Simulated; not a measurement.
# B3NaBa3N6, a composed functional: a self-consistent calculation at fixed positions

Program: an electronic-structure code (development build), plane waves with its own PAW datasets. The cell is a crystal's, with a point defect. It was generated, and needn't be a real material.

## Input

Lengths are in Å, energies in eV and positions fractional. Keys for the starting density, mixing and convergence are left out.

```yaml
crystal:
  lattice:
    - [-4.030935, 4.089203, 4.02277]
    - [4.016974, -4.055051, 3.974657]
    - [4.003524, 4.02764, -3.988618]
  atoms:
    - { symbol: B, position: [0.995014, 0.502389, 0.493806] }
    - { symbol: B, position: [0.482042, 0.999143, 0.490345] }
    - { symbol: B, position: [0.492223, 0.504764, 0.015772] }
    - { symbol: Na, position: [0.99871, 0.998586, 0.978042] }
    - { symbol: Ba, position: [0.49256, 0.504946, 0.507669] }
    - { symbol: Ba, position: [0.49217, 0.996992, 0.990428] }
    - { symbol: Ba, position: [0.00799, 0.503839, 0.013068] }
    - { symbol: "N", position: [0.008383, 0.32736, 0.33219] }
    - { symbol: "N", position: [0.331362, 0.003709, 0.34272] }
    - { symbol: "N", position: [0.994579, 0.66042, 0.664738] }
    - { symbol: "N", position: [0.660914, 0.0021, 0.662265] }
    - { symbol: "N", position: [0.327432, 0.327948, 0.996066] }
    - { symbol: "N", position: [0.667906, 0.652578, 0.011009] }
kpoints:
  mp_grid: { grid: [3, 3, 3], shift: [0.5, 0.5, 0.0] }
magnetization:
  spin_polarized: false
scf:
  occupations: { method: fermi_dirac }
  lower_state_search: "off"
hamiltonian:
  pseudopotentials: { kind: paw }
  xc:
    exchange: { pbe: { weight: 1.0, kappa: 0.532, mu: 0.2312 } }
    correlation: lyp
basis:
  ecutwfc: 420
```

## Result

- Free energy: -22101.1366 eV per cell, -1700.0874 eV per atom (its zero depends on the PAW datasets)
- Energy extrapolated to zero smearing: -22100.9651 eV per cell
- Valence electrons: 78
- k-points at the start of the run: 14
- Spin: not polarised

Electrons near each atom are the smooth valence density's integral over a sphere (radii in Å: B 1.15, Na 1.40, Ba 1.40, N 1.02). The spheres may overlap, only waves up to 11 Å⁻¹ are summed, and the values aren't ionic charges.

| Atom | Electrons |
|---|---|
| B 1 | 4.23 |
| B 2 | 4.59 |
| B 3 | 4.64 |
| Na 4 | 8.26 |
| Ba 5 | 7.34 |
| Ba 6 | 7.33 |
| Ba 7 | 7.35 |
| N 8 | 4.88 |
| N 9 | 5.13 |
| N 10 | 4.99 |
| N 11 | 4.88 |
| N 12 | 5.04 |
| N 13 | 4.97 |

Long-wave Fourier components of the smooth valence density, as its integral over the cell times exp(-iG·r), in electrons:

| h k l | d, Å | Re | Im |
|---|---|---|---|
| 1 -1 0 | 5.724 | -0.83 | -0.10 |
| 1 0 0 | 5.721 | -0.99 | -1.53 |
| 0 0 1 | 5.686 | 12.1 | 0.64 |
| 1 0 -1 | 5.673 | 12.7 | 0.01 |
| 0 1 -1 | 5.673 | 11.7 | -1.90 |
| 0 1 0 | 5.653 | -1.28 | 0.03 |
| 1 -1 1 | 4.058 | 9.90 | 0.36 |
| 1 -1 -1 | 4.010 | 9.37 | -0.83 |
| 1 1 -1 | 3.999 | 10.0 | -1.05 |
| 2 -1 0 | 3.318 | -8.87 | 0.26 |
| 1 0 1 | 3.299 | -1.53 | 0.27 |
| 2 -1 -1 | 3.295 | -2.26 | -0.65 |
| 1 -2 1 | 3.295 | -2.20 | 1.33 |
| 2 0 -1 | 3.291 | -1.28 | -1.73 |

This state isn't known to be the ground state.
